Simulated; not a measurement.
# Sr2Zr2F12, PBEsol: a self-consistent calculation at fixed positions

Program: an electronic-structure code (development build), plane waves with its own PAW datasets. The cell is a known structure type with other elements put in, at an estimated volume, with no exact symmetry. It was generated, and needn't be a real material.

## Input

Lengths are in Å, energies in eV and positions fractional. Keys for the starting density, mixing and convergence are left out.

```yaml
crystal:
  lattice:
    - [5.43617653, 0.01399218, -0.01472512]
    - [0.01399218, 5.35092225, -0.10144228]
    - [-0.02154651, -0.14842993, 7.96461588]
  atoms:
    - { symbol: Sr, position: [0.992018, 0.99911, 0.500852] }
    - { symbol: Sr, position: [0.000848, 0.001414, 0.002141] }
    - { symbol: Zr, position: [0.530416, 0.495426, 0.762249] }
    - { symbol: Zr, position: [0.496411, 0.51062, 0.24995] }
    - { symbol: F, position: [0.216276, 0.271956, 0.317448] }
    - { symbol: F, position: [0.734143, 0.21944, 0.820033] }
    - { symbol: F, position: [0.786236, 0.732936, 0.320894] }
    - { symbol: F, position: [0.254921, 0.795885, 0.81215] }
    - { symbol: F, position: [0.789195, 0.736239, 0.691289] }
    - { symbol: F, position: [0.25134, 0.79384, 0.174355] }
    - { symbol: F, position: [0.216656, 0.255846, 0.687561] }
    - { symbol: F, position: [0.746455, 0.213981, 0.181033] }
    - { symbol: F, position: [0.349134, 0.678508, 0.496216] }
    - { symbol: F, position: [0.325823, 0.350117, 0.002657] }
    - { symbol: F, position: [0.649294, 0.309284, 0.506519] }
    - { symbol: F, position: [0.695249, 0.665275, 0.995512] }
kpoints:
  mp_grid: { grid: [4, 4, 3], shift: [0.5, 0.5, 0.5] }
magnetization:
  spin_polarized: false
scf:
  occupations: { method: fermi_dirac }
  lower_state_search: "off"
hamiltonian:
  pseudopotentials: { kind: paw }
  xc: pbesol
basis:
  ecutwfc: 420
```

## Result

- Free energy: -24873.6318 eV per cell, -1554.6020 eV per atom (its zero depends on the PAW datasets)
- Energy extrapolated to zero smearing: -24873.6318 eV per cell
- Valence electrons: 128
- k-points at the start of the run: 24
- Spin: not polarised

Electrons near each atom are the smooth valence density's integral over a sphere (radii in Å: Sr 1.40, Zr 1.40, F 0.96). The spheres may overlap, only waves up to 11 Å⁻¹ are summed, and the values aren't ionic charges.

| Atom | Electrons |
|---|---|
| Sr 1 | 8.09 |
| Sr 2 | 8.16 |
| Zr 3 | 10.07 |
| Zr 4 | 9.89 |
| F 5 | 6.71 |
| F 6 | 6.77 |
| F 7 | 6.73 |
| F 8 | 6.70 |
| F 9 | 6.73 |
| F 10 | 6.72 |
| F 11 | 6.70 |
| F 12 | 6.72 |
| F 13 | 6.68 |
| F 14 | 6.69 |
| F 15 | 6.68 |
| F 16 | 6.70 |

Long-wave Fourier components of the smooth valence density, as the integral over the cell of the density times exp(-iG·r), in electrons:

| h k l | d, Å | Re | Im |
|---|---|---|---|
| 0 0 1 | 7.960 | 1.45 | 0.64 |
| 1 0 0 | 5.436 | -11.1 | 1.87 |
| 0 1 0 | 5.348 | -11.5 | 0.22 |
| 0 1 -1 | 4.519 | 0.46 | -0.19 |
| 1 0 -1 | 4.500 | 1.19 | 0.59 |
| 1 0 1 | 4.478 | -2.86 | -0.20 |
| 0 1 1 | 4.364 | 1.67 | 0.83 |
| 0 0 2 | 3.980 | -10.6 | 1.11 |
| 1 1 0 | 3.822 | 30.5 | -0.14 |
| 1 -1 0 | 3.803 | 30.9 | -2.44 |
| 1 1 -1 | 3.487 | 0.20 | -0.20 |
| 1 -1 1 | 3.462 | 3.08 | -1.21 |
| 1 1 1 | 3.405 | 2.72 | -0.62 |
| 1 -1 -1 | 3.401 | -4.08 | -1.11 |

This state isn't known to be the ground state.
